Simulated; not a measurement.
# Cu2Ag2S2, HSE06: a self-consistent calculation at fixed positions

Program: an electronic-structure code (development build), plane waves with its own PAW datasets. The cell is a known structure type with other elements put in, at an estimated volume. It was generated, and needn't be a real material.

## Input

Lengths are in Å, energies in eV and positions fractional. Keys for the starting density, mixing and convergence are left out.

```yaml
crystal:
  lattice:
    - [3.949052, 0.0, 0.0]
    - [0.0, 3.915382, 0.0]
    - [0.0, 0.0, 6.070285]
  atoms:
    - { symbol: Cu, position: [0.25, 0.75, 0.105] }
    - { symbol: Cu, position: [0.75, 0.25, 0.895] }
    - { symbol: Ag, position: [0.25, 0.25, 0.449] }
    - { symbol: Ag, position: [0.75, 0.75, 0.551] }
    - { symbol: S, position: [0.25, 0.25, 0.873] }
    - { symbol: S, position: [0.75, 0.75, 0.127] }
kpoints:
  mp_grid: { grid: [3, 3, 2], shift: [0, 0, 0] }
magnetization:
  spin_polarized: false
scf:
  occupations: { method: fermi_dirac }
hamiltonian:
  pseudopotentials: { kind: paw }
  xc: hse06
basis:
  ecutwfc: 420
```

## Result

The hybrid ran on the mesh above. Its free energy and density were then corrected to a 5×5×3 mesh, by adding the change that a PBE run showed between the two meshes.

- Free energy: -30238.5669 eV per cell, -5039.7612 eV per atom (its zero depends on the PAW datasets)
- Valence electrons: 88
- k-points at the start of the run: 8
- Spin: not polarised

Electrons near each atom are the smooth valence density's integral over a sphere (radii in Å: Cu 1.40, Ag 1.40, S 1.32). The spheres may overlap, only waves up to 11 Å⁻¹ are summed, and the values aren't ionic charges.

| Atom | Electrons |
|---|---|
| Cu 1 | 19.52 |
| Cu 2 | 19.52 |
| Ag 3 | 17.98 |
| Ag 4 | 17.98 |
| S 5 | 5.98 |
| S 6 | 5.98 |

Long-wave Fourier components of the smooth valence density, as the integral over the cell of the density times exp(-iG·r), in electrons:

| h k l | d, Å | Re | Im |
|---|---|---|---|
| 0 0 1 | 6.070 | 2.48 | 0.00 |
| 1 0 1 | 3.310 | -22.7 | 0.00 |
| 1 0 -1 | 3.310 | 22.7 | 0.00 |
| 0 1 1 | 3.290 | 14.5 | 0.00 |
| 0 1 -1 | 3.290 | -14.5 | 0.00 |
| 0 0 2 | 3.035 | 27.5 | 0.00 |
| 1 1 0 | 2.780 | -0.22 | 0.00 |
| 1 -1 0 | 2.780 | 0.22 | 0.00 |
| 1 1 1 | 2.528 | 39.5 | 0.00 |
| 1 1 -1 | 2.528 | 39.5 | 0.00 |
| 1 -1 1 | 2.528 | -39.5 | 0.00 |
| 1 -1 -1 | 2.528 | -39.5 | 0.00 |
| 1 0 2 | 2.406 | -9.41 | 0.00 |
| 1 0 -2 | 2.406 | 9.41 | 0.00 |

This state isn't known to be the ground state.
